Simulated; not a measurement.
# Co2TlZn, PBE: a self-consistent calculation at fixed positions

Program: an electronic-structure code (development build), plane waves with its own PAW datasets. The cell is a known structure type with other elements put in, then strained and with its atoms displaced. It was generated, and needn't be a real material.

## Input

Lengths are in Å, energies in eV and positions fractional. Keys for the starting density, mixing and convergence are left out.

```yaml
crystal:
  lattice:
    - [-0.080401, 3.215561, 3.238149]
    - [3.096399, -0.051826, 3.209574]
    - [3.109703, 3.200291, -0.06513]
  atoms:
    - { symbol: Co, position: [0.245397, 0.184505, 0.289316] }
    - { symbol: Co, position: [0.780715, 0.774486, 0.689739] }
    - { symbol: Tl, position: [0.98611, 0.999539, 0.009591] }
    - { symbol: Zn, position: [0.505344, 0.450268, 0.594086] }
kpoints:
  mp_grid: { grid: [5, 5, 5], shift: [0.0, 0.0, 0.0] }
magnetization:
  spin_polarized: false
scf:
  occupations: { method: fermi_dirac }
  lower_state_search: "off"
hamiltonian:
  pseudopotentials: { kind: paw }
  xc: pbe
basis:
  ecutwfc: 420
```

## Result

- Free energy: -25013.2734 eV per cell, -6253.3184 eV per atom (its zero depends on the PAW datasets)
- Energy extrapolated to zero smearing: -25013.1757 eV per cell
- Valence electrons: 59
- k-points at the start of the run: 63
- Spin: not polarised

Electrons near each atom are the smooth valence density's integral over a sphere (radii in Å: Co 1.39, Tl 1.40, Zn 1.40). The spheres may overlap, only waves up to 11 Å⁻¹ are summed, and the values aren't ionic charges.

| Atom | Electrons |
|---|---|
| Co 1 | 16.34 |
| Co 2 | 16.40 |
| Tl 3 | 11.45 |
| Zn 4 | 11.21 |

Long-wave Fourier components of the smooth valence density, as its integral over the cell times exp(-iG·r), in electrons:

| h k l | d, Å | Re | Im |
|---|---|---|---|
| 1 0 0 | 3.755 | 2.15 | 0.80 |
| 0 0 1 | 3.730 | -7.93 | 4.14 |
| 0 1 0 | 3.709 | 7.22 | -1.84 |
| 1 1 1 | 3.630 | -2.78 | 2.84 |
| 1 1 0 | 3.255 | -8.26 | 1.98 |
| 1 0 1 | 3.233 | -11.1 | -4.55 |
| 0 1 1 | 3.142 | -9.75 | -7.81 |
| 0 1 -1 | 2.308 | 26.9 | 6.98 |
| 1 0 -1 | 2.295 | 30.0 | 1.58 |
| 2 1 1 | 2.281 | 32.2 | -1.19 |
| 1 -1 0 | 2.277 | 31.8 | -6.36 |
| 1 1 2 | 2.230 | 28.8 | -1.97 |
| 1 2 1 | 2.228 | 30.4 | 4.82 |
| 1 1 -1 | 1.974 | 11.9 | -4.49 |

This state isn't known to be the ground state.
